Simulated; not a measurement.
# Sr2TiO4, r2SCAN with spin-orbit coupling: a self-consistent calculation at fixed positions

Program: an electronic-structure code (development build), plane waves with its own PAW datasets. The cell is a known structure type with other elements put in, at an estimated volume. It was generated, and needn't be a real material.

## Input

Lengths are in Å, energies in eV and positions fractional. Keys for the starting density, mixing and convergence are left out.

```yaml
crystal:
  lattice:
    - [0.0, 3.905712, 0.0]
    - [3.905712, 0.0, 0.0]
    - [1.952856, 1.952856, -6.419919]
  atoms:
    - { symbol: Sr, position: [0.3525, 0.3525, 0.295] }
    - { symbol: Sr, position: [0.6475, 0.6475, 0.705] }
    - { symbol: Ti, position: [0.0, 0.0, 0.0], spin: 1, spin_axis: [0.27943, 0.27943, -0.91861] }
    - { symbol: O, position: [0.5, 0.0, 0.0] }
    - { symbol: O, position: [0.0, 0.5, 0.0] }
    - { symbol: O, position: [0.1624, 0.1624, 0.6752] }
    - { symbol: O, position: [0.8376, 0.8376, 0.3248] }
kpoints:
  mp_grid: { grid: [5, 5, 3], shift: [0.5, 0.5, 0.5] }
magnetization:
  noncollinear: true
  spin_orbit: true
scf:
  occupations: { method: fermi_dirac }
hamiltonian:
  pseudopotentials: { kind: paw_fr }
  xc: r2scan
basis:
  ecutwfc: 500
```

## Result

- Free energy: -11892.2538 eV per cell, -1698.8934 eV per atom (its zero depends on the PAW datasets)
- Energy extrapolated to zero smearing: -11892.2538 eV per cell
- Valence electrons: 56
- k-points at the start of the run: 24
- Spin: spinor wavefunctions, with every site's spin moment under 0.01 μB

Electrons near each atom are the smooth valence density's integral over a sphere (radii in Å: Sr 1.40, Ti 1.40, O 0.95). The spheres may overlap, only waves up to 11 Å⁻¹ are summed, and the values aren't ionic charges.

| Atom | Electrons |
|---|---|
| Sr 1 | 8.07 |
| Sr 2 | 8.07 |
| Ti 3 | 11.74 |
| O 4 | 5.78 |
| O 5 | 5.78 |
| O 6 | 5.66 |
| O 7 | 5.66 |

Long-wave Fourier components of the smooth valence density, as its integral over the cell times exp(-iG·r), in electrons:

| h k l | d, Å | Re | Im |
|---|---|---|---|
| 0 0 1 | 6.420 | 12.1 | 0.00 |
| 0 1 0 | 3.737 | 6.63 | 0.00 |
| 1 0 0 | 3.737 | 6.63 | 0.00 |
| 0 1 1 | 3.737 | 6.63 | 0.00 |
| 1 0 1 | 3.737 | 6.63 | 0.00 |
| 0 0 2 | 3.210 | 2.78 | 0.00 |
| 0 1 -1 | 2.885 | 6.29 | 0.00 |
| 1 0 -1 | 2.885 | 6.29 | 0.00 |
| 0 1 2 | 2.885 | 6.29 | 0.00 |
| 1 0 2 | 2.885 | 6.29 | 0.00 |
| 1 1 1 | 2.762 | 15.1 | 0.00 |
| 1 -1 0 | 2.762 | 15.1 | 0.00 |
| 1 1 0 | 2.537 | -7.61 | 0.00 |
| 1 1 2 | 2.537 | -7.61 | 0.00 |

This state isn't known to be the ground state.
